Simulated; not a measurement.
# Li2U2N4, PBE: a self-consistent calculation at fixed positions

Program: an electronic-structure code (development build), plane waves with its own PAW datasets. The cell matches entry 1532606 of the Crystallography Open Database, at 1.040 times its volume per atom.

## Input

Lengths are in Å, energies in eV and positions fractional. Keys for the starting density, mixing and convergence are left out.

```yaml
crystal:
  lattice:
    - [0.0, 4.448194, 0.0]
    - [4.448194, 0.0, 0.0]
    - [2.224097, 2.224097, -5.594105]
  atoms:
    - { symbol: Li, position: [0.625, 0.375, 0.25] }
    - { symbol: Li, position: [0.375, 0.625, 0.75] }
    - { symbol: U, position: [0.875, 0.125, 0.75] }
    - { symbol: U, position: [0.125, 0.875, 0.25] }
    - { symbol: "N", position: [0.33425, 0.08425, 0.8315] }
    - { symbol: "N", position: [0.08425, 0.33425, 0.3315] }
    - { symbol: "N", position: [0.66575, 0.91575, 0.1685] }
    - { symbol: "N", position: [0.91575, 0.66575, 0.6685] }
kpoints:
  mp_grid: { grid: [4, 4, 3], shift: [0.0, 0.0, 0.5] }
magnetization:
  spin_polarized: false
scf:
  occupations: { method: fermi_dirac }
  lower_state_search: "off"
hamiltonian:
  pseudopotentials: { kind: paw }
  xc: pbe
basis:
  ecutwfc: 420
```

## Result

- Free energy: -30135.8648 eV per cell, -3766.9831 eV per atom (its zero depends on the PAW datasets)
- Energy extrapolated to zero smearing: -30135.6756 eV per cell
- Valence electrons: 54
- k-points at the start of the run: 17
- Spin: not polarised

Electrons near each atom are the smooth valence density's integral over a sphere (radii in Å: Li 1.40, U 1.40, N 1.02). The spheres may overlap, only waves up to 11 Å⁻¹ are summed, and the values aren't ionic charges.

| Atom | Electrons |
|---|---|
| Li 1 | 2.89 |
| Li 2 | 2.89 |
| U 3 | 11.13 |
| U 4 | 11.13 |
| N 5 | 4.89 |
| N 6 | 4.89 |
| N 7 | 4.89 |
| N 8 | 4.89 |

Long-wave Fourier components of the smooth valence density, as the integral over the cell of the density times exp(-iG·r), in electrons:

| h k l | d, Å | Re | Im |
|---|---|---|---|
| 0 1 0 | 4.133 | 11.6 | 0.00 |
| 0 1 1 | 4.133 | 11.6 | 0.00 |
| 1 0 0 | 4.133 | 11.6 | 0.00 |
| 1 0 1 | 4.133 | -11.6 | 0.00 |
| 0 1 2 | 2.858 | 2.16 | 0.00 |
| 0 1 -1 | 2.858 | 2.16 | 0.00 |
| 1 0 2 | 2.858 | 2.16 | 0.00 |
| 1 0 -1 | 2.858 | -2.16 | 0.00 |
| 0 0 2 | 2.797 | -20.1 | 0.00 |
| 1 1 0 | 2.742 | 1.60 | 0.00 |
| 1 1 2 | 2.742 | -1.60 | 0.00 |
| 1 -1 1 | 2.742 | -1.60 | 0.00 |
| 1 -1 -1 | 2.742 | 1.60 | 0.00 |
| 0 2 1 | 2.224 | 18.7 | 0.00 |

This state isn't known to be the ground state.
